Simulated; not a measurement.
# BaGeAg2Br4, r2SCAN: a self-consistent calculation at fixed positions

Program: an electronic-structure code (development build), plane waves with its own PAW datasets. The cell is a known structure type with other elements put in, then strained and with its atoms displaced. It was generated, and needn't be a real material.

## Input

Lengths are in Å, energies in eV and positions fractional. Keys for the starting density, mixing and convergence are left out.

```yaml
crystal:
  lattice:
    - [-3.70615, 3.808646, 4.374747]
    - [3.843105, -3.662335, 4.360024]
    - [3.64928, 3.608377, -4.243144]
  atoms:
    - { symbol: Ba, position: [0.971415, 0.00437, 0.017589] }
    - { symbol: Ge, position: [0.481144, 0.495032, 0.978524] }
    - { symbol: Ag, position: [0.69571, 0.194725, 0.526113] }
    - { symbol: Ag, position: [0.309516, 0.845943, 0.528486] }
    - { symbol: Br, position: [0.542131, 0.521533, 0.413423] }
    - { symbol: Br, position: [0.095607, 0.12947, 0.597489] }
    - { symbol: Br, position: [0.44629, 0.848183, 0.985017] }
    - { symbol: Br, position: [0.85153, 0.437613, 0.929638] }
kpoints:
  mp_grid: { grid: [3, 3, 4], shift: [0.5, 0.5, 0.5] }
magnetization:
  spin_polarized: false
scf:
  occupations: { method: fermi_dirac }
  lower_state_search: "off"
hamiltonian:
  pseudopotentials: { kind: paw }
  xc: r2scan
basis:
  ecutwfc: 500
```

## Result

- Free energy: -36649.7354 eV per cell, -4581.2169 eV per atom (its zero depends on the PAW datasets)
- Energy extrapolated to zero smearing: -36649.6757 eV per cell
- Valence electrons: 90
- k-points at the start of the run: 18
- Spin: not polarised

Electrons near each atom are the smooth valence density's integral over a sphere (radii in Å: Ba 1.40, Ge 1.40, Ag 1.40, Br 1.40). The spheres may overlap, only waves up to 11 Å⁻¹ are summed, and the values aren't ionic charges.

| Atom | Electrons |
|---|---|
| Ba 1 | 7.27 |
| Ge 2 | 12.62 |
| Ag 3 | 18.26 |
| Ag 4 | 17.97 |
| Br 5 | 6.09 |
| Br 6 | 6.17 |
| Br 7 | 6.14 |
| Br 8 | 6.41 |

Long-wave Fourier components of the smooth valence density, as its integral over the cell times exp(-iG·r), in electrons:

| h k l | d, Å | Re | Im |
|---|---|---|---|
| 0 1 0 | 5.774 | 6.34 | -3.33 |
| 1 0 0 | 5.750 | -19.9 | 0.90 |
| 1 0 -1 | 5.596 | 3.65 | 1.24 |
| 0 1 -1 | 5.555 | -23.5 | 3.13 |
| 1 -1 0 | 5.310 | -12.6 | -0.51 |
| 0 0 1 | 5.228 | -13.0 | 9.50 |
| 1 1 -1 | 4.364 | -14.8 | 0.35 |
| 1 -1 -1 | 3.744 | 30.1 | 10.8 |
| 1 -1 1 | 3.707 | 30.7 | -0.31 |
| 1 1 0 | 3.430 | 34.6 | -12.3 |
| 2 0 -1 | 3.376 | 33.1 | 16.0 |
| 0 2 -1 | 3.367 | 28.3 | 8.11 |
| 1 1 -2 | 3.276 | 30.5 | -4.52 |
| 1 -2 0 | 3.152 | -18.9 | 3.18 |

This state isn't known to be the ground state.
